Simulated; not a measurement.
# Cl8Ba8H8Br, PBE: a self-consistent calculation at fixed positions

Program: an electronic-structure code (development build), plane waves with its own PAW datasets. The cell is a crystal's, with a point defect. It was generated, and needn't be a real material.

## Input

Lengths are in Å, energies in eV and positions fractional. Keys for the starting density, mixing and convergence are left out.

```yaml
crystal:
  lattice:
    - [4.273523, 4.469084, -7.179163]
    - [0.044235, 8.881217, -0.007719]
    - [4.671605, 0.01576, 7.430396]
  atoms:
    - { symbol: Cl, position: [0.297635, 0.478144, 0.950242] }
    - { symbol: Cl, position: [0.298427, 0.977716, 0.949804] }
    - { symbol: Cl, position: [0.802927, 0.223455, 0.454498] }
    - { symbol: Cl, position: [0.796769, 0.724329, 0.450087] }
    - { symbol: Cl, position: [0.205193, 0.26932, 0.548401] }
    - { symbol: Cl, position: [0.207292, 0.772463, 0.556741] }
    - { symbol: Cl, position: [0.706003, 0.022956, 0.049256] }
    - { symbol: Cl, position: [0.702147, 0.519935, 0.043806] }
    - { symbol: Ba, position: [0.026743, 0.1141, 0.2334] }
    - { symbol: Ba, position: [0.024678, 0.610866, 0.233655] }
    - { symbol: Ba, position: [0.522212, 0.360794, 0.72812] }
    - { symbol: Ba, position: [0.519877, 0.869608, 0.725045] }
    - { symbol: Ba, position: [0.475597, 0.135113, 0.270923] }
    - { symbol: Ba, position: [0.478453, 0.636772, 0.271643] }
    - { symbol: Ba, position: [0.979026, 0.38824, 0.765913] }
    - { symbol: Ba, position: [0.983422, 0.883, 0.769639] }
    - { symbol: H, position: [0.368008, 0.440486, 0.370816] }
    - { symbol: H, position: [0.36938, 0.938333, 0.372344] }
    - { symbol: H, position: [0.870716, 0.184355, 0.866539] }
    - { symbol: H, position: [0.873718, 0.690583, 0.875258] }
    - { symbol: H, position: [0.120882, 0.312452, 0.122153] }
    - { symbol: H, position: [0.123555, 0.809773, 0.127797] }
    - { symbol: H, position: [0.622411, 0.064724, 0.624307] }
    - { symbol: H, position: [0.628227, 0.563301, 0.624464] }
    - { symbol: Br, position: [0.446759, 0.642159, 0.921595] }
kpoints:
  mp_grid: { grid: [3, 3, 3], shift: [0.5, 0.5, 0.0] }
magnetization:
  spin_polarized: false
scf:
  occupations: { method: fermi_dirac }
  lower_state_search: "off"
hamiltonian:
  pseudopotentials: { kind: paw }
  xc: pbe
basis:
  ecutwfc: 420
```

## Result

- Free energy: -59172.8226 eV per cell, -2366.9129 eV per atom (its zero depends on the PAW datasets)
- Energy extrapolated to zero smearing: -59172.7570 eV per cell
- Valence electrons: 151
- k-points at the start of the run: 14
- Spin: not polarised

Electrons near each atom are the smooth valence density's integral over a sphere (radii in Å: Cl 1.28, Ba 1.40, H 0.66, Br 1.40). The spheres may overlap, only waves up to 11 Å⁻¹ are summed, and the values aren't ionic charges.

| Atom | Electrons |
|---|---|
| Cl 1 | 6.29 |
| Cl 2 | 6.26 |
| Cl 3 | 6.22 |
| Cl 4 | 6.22 |
| Cl 5 | 6.23 |
| Cl 6 | 6.24 |
| Cl 7 | 6.22 |
| Cl 8 | 6.67 |
| Ba 9 | 7.34 |
| Ba 10 | 7.34 |
| Ba 11 | 7.37 |
| Ba 12 | 7.36 |
| Ba 13 | 7.33 |
| Ba 14 | 7.36 |
| Ba 15 | 7.33 |
| Ba 16 | 7.34 |
| H 17 | 0.64 |
| H 18 | 0.65 |
| H 19 | 0.64 |
| H 20 | 0.64 |
| H 21 | 0.64 |
| H 22 | 0.64 |
| H 23 | 0.64 |
| H 24 | 0.64 |
| Br 25 | 6.92 |

Long-wave Fourier components of the smooth valence density, as its integral over the cell times exp(-iG·r), in electrons:

| h k l | d, Å | Re | Im |
|---|---|---|---|
| 0 0 1 | 7.806 | 4.34 | 3.56 |
| 1 1 0 | 7.652 | 4.81 | -3.51 |
| 0 1 0 | 7.588 | -3.41 | 4.47 |
| 1 0 0 | 7.418 | -5.61 | -3.10 |
| 1 0 -1 | 7.294 | -9.42 | 1.07 |
| 0 1 1 | 6.242 | -5.45 | 2.38 |
| 1 1 -1 | 6.224 | 3.57 | -4.70 |
| 1 1 1 | 4.929 | 5.11 | 0.91 |
| 0 1 -1 | 4.886 | -0.90 | 4.88 |
| 2 1 -1 | 4.658 | -4.42 | 3.15 |
| 1 -1 -1 | 4.637 | 2.72 | 3.80 |
| 1 0 1 | 4.456 | -3.32 | -3.72 |
| 1 2 0 | 4.440 | -0.98 | 4.57 |
| 1 0 -2 | 4.375 | -3.88 | 3.44 |

This state isn't known to be the ground state.
